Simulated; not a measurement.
# Tl2F2Hf2, a composed functional: a self-consistent calculation at fixed positions

Program: an electronic-structure code (development build), plane waves with its own PAW datasets. The cell is a known structure type with other elements put in, at an estimated volume. It was generated, and needn't be a real material.

## Input

Lengths are in Å, energies in eV and positions fractional. Keys for the starting density, mixing and convergence are left out.

```yaml
crystal:
  lattice:
    - [3.973215, 0.0, 0.0]
    - [0.0, 3.973215, 0.0]
    - [0.0, 0.0, 6.594521]
  atoms:
    - { symbol: Tl, position: [0.0, 0.5, 0.2077] }
    - { symbol: Tl, position: [0.5, 0.0, 0.7923] }
    - { symbol: F, position: [0.0, 0.5, 0.6524] }
    - { symbol: F, position: [0.5, 0.0, 0.3476] }
    - { symbol: Hf, position: [0.0, 0.0, 0.0] }
    - { symbol: Hf, position: [0.5, 0.5, 0.0] }
kpoints:
  mp_grid: { grid: [3, 3, 2], shift: [0, 0, 0] }
magnetization:
  spin_polarized: false
scf:
  occupations: { method: cold, width: 0.0202 }
hamiltonian:
  pseudopotentials: { kind: paw }
  xc: { preset: r2scan0, exx: 0.23 }
basis:
  ecutwfc: 500
```

## Result

The hybrid ran on the mesh above. Its free energy and density were then corrected to a 5×5×3 mesh, by adding the change that an r2SCAN run showed between the two meshes.

- Free energy: -55972.7292 eV per cell, -9328.7882 eV per atom (its zero depends on the PAW datasets)
- Valence electrons: 92
- k-points at the start of the run: 6
- Spin: not polarised

Electrons near each atom are the smooth valence density's integral over a sphere (radii in Å: Tl 1.40, F 0.96, Hf 1.40). The spheres may overlap, only waves up to 11 Å⁻¹ are summed, and the values aren't ionic charges.

| Atom | Electrons |
|---|---|
| Tl 1 | 12.02 |
| Tl 2 | 12.02 |
| F 3 | 6.65 |
| F 4 | 6.65 |
| Hf 5 | 25.06 |
| Hf 6 | 25.06 |

Long-wave Fourier components of the smooth valence density, as its integral over the cell times exp(-iG·r), in electrons:

| h k l | d, Å | Re | Im |
|---|---|---|---|
| 0 0 1 | 6.595 | 45.2 | 0.00 |
| 0 1 1 | 3.403 | 0.00 | 5.34 |
| 0 1 -1 | 3.403 | 0.00 | -5.34 |
| 1 0 1 | 3.403 | 0.00 | -5.34 |
| 1 0 -1 | 3.403 | 0.00 | 5.34 |
| 0 0 2 | 3.297 | 20.7 | 0.00 |
| 1 1 0 | 2.809 | 9.87 | 0.00 |
| 1 -1 0 | 2.809 | 9.87 | 0.00 |
| 1 1 1 | 2.585 | 33.9 | 0.00 |
| 1 1 -1 | 2.585 | 33.9 | 0.00 |
| 1 -1 1 | 2.585 | 33.9 | 0.00 |
| 1 -1 -1 | 2.585 | 33.9 | 0.00 |
| 0 1 2 | 2.537 | 0.00 | 15.4 |
| 0 1 -2 | 2.537 | 0.00 | -15.4 |

This state isn't known to be the ground state.
